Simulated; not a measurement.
# Se4SnCu2Zn, r2SCAN +U: a self-consistent calculation at fixed positions

Program: an electronic-structure code (development build), plane waves with its own PAW datasets. The cell is a crystal's, with a point defect. It was generated, and needn't be a real material.

## Input

Lengths are in Å, energies in eV and positions fractional. Keys for the starting density, mixing and convergence are left out.

```yaml
crystal:
  lattice:
    - [0.196538, 5.672014, 0.033858]
    - [5.323413, 0.196538, -0.130156]
    - [2.88969, 2.900533, -5.464908]
  atoms:
    - { symbol: Se, position: [0.460068, 0.497875, 0.017986] }
    - { symbol: Sn, position: [0.634565, 0.605356, 0.317738] }
    - { symbol: Se, position: [0.353161, 0.927452, 0.742846] }
    - { symbol: Se, position: [0.112087, 0.083563, 0.271917] }
    - { symbol: Se, position: [0.866873, 0.378277, 0.793648] }
    - { symbol: Cu, position: [0.733292, 0.230145, 0.516883] }
    - { symbol: Cu, position: [0.214634, 0.690413, 0.536055] }
    - { symbol: Zn, position: [0.003689, 0.962605, 0.99444] }
kpoints:
  mp_grid: { grid: [4, 4, 4], shift: [0.5, 0.5, 0.5] }
magnetization:
  spin_polarized: true
scf:
  occupations: { method: fermi_dirac, width: 0.0842 }
hamiltonian:
  pseudopotentials: { kind: paw }
  xc: r2scan
  hubbard:
    projectors: all-electron-ortho-atomic
    sites: [{ species: Cu, l: d, u_eff: 4.08 }]
    double_counting: amf
basis:
  ecutwfc: 500
```

## Result

- Free energy: -44535.5240 eV per cell, -5566.9405 eV per atom (its zero depends on the PAW datasets)
- Energy extrapolated to zero smearing: -44535.4874 eV per cell
- Valence electrons: 128
- k-points at the start of the run: 32
- Spin: collinear, with every site's spin moment under 0.01 μB

Electrons near each atom are the smooth valence density's integral over a sphere (radii in Å: Se 1.40, Sn 1.40, Cu 1.40, Zn 1.40). The spheres may overlap, only waves up to 11 Å⁻¹ are summed, and the values aren't ionic charges.

| Atom | Electrons |
|---|---|
| Se 1 | 15.06 |
| Sn 2 | 12.80 |
| Se 3 | 15.49 |
| Se 4 | 15.19 |
| Se 5 | 15.35 |
| Cu 6 | 19.18 |
| Cu 7 | 19.07 |
| Zn 8 | 12.05 |

Long-wave Fourier components of the smooth valence density, as its integral over the cell times exp(-iG·r), in electrons:

| h k l | d, Å | Re | Im |
|---|---|---|---|
| 0 0 1 | 5.412 | -13.3 | 7.56 |
| 1 0 0 | 5.047 | 3.03 | -4.59 |
| 1 0 1 | 4.986 | 1.45 | -3.71 |
| 0 1 1 | 4.861 | 0.06 | -1.37 |
| 0 1 0 | 4.676 | -2.16 | -2.29 |
| 1 1 1 | 4.019 | -6.49 | -7.55 |
| 1 -1 0 | 3.740 | -12.4 | -7.17 |
| 1 1 2 | 3.268 | 62.2 | 44.3 |
| 1 1 0 | 3.186 | 48.8 | -25.0 |
| 1 -1 -1 | 3.143 | 38.4 | 43.8 |
| 1 0 -1 | 3.063 | -1.06 | -1.52 |
| 0 1 2 | 3.054 | -8.48 | 1.13 |
| 1 0 2 | 3.022 | -15.9 | 7.45 |
| 1 -1 1 | 3.015 | 42.2 | -45.0 |

This state isn't known to be the ground state.
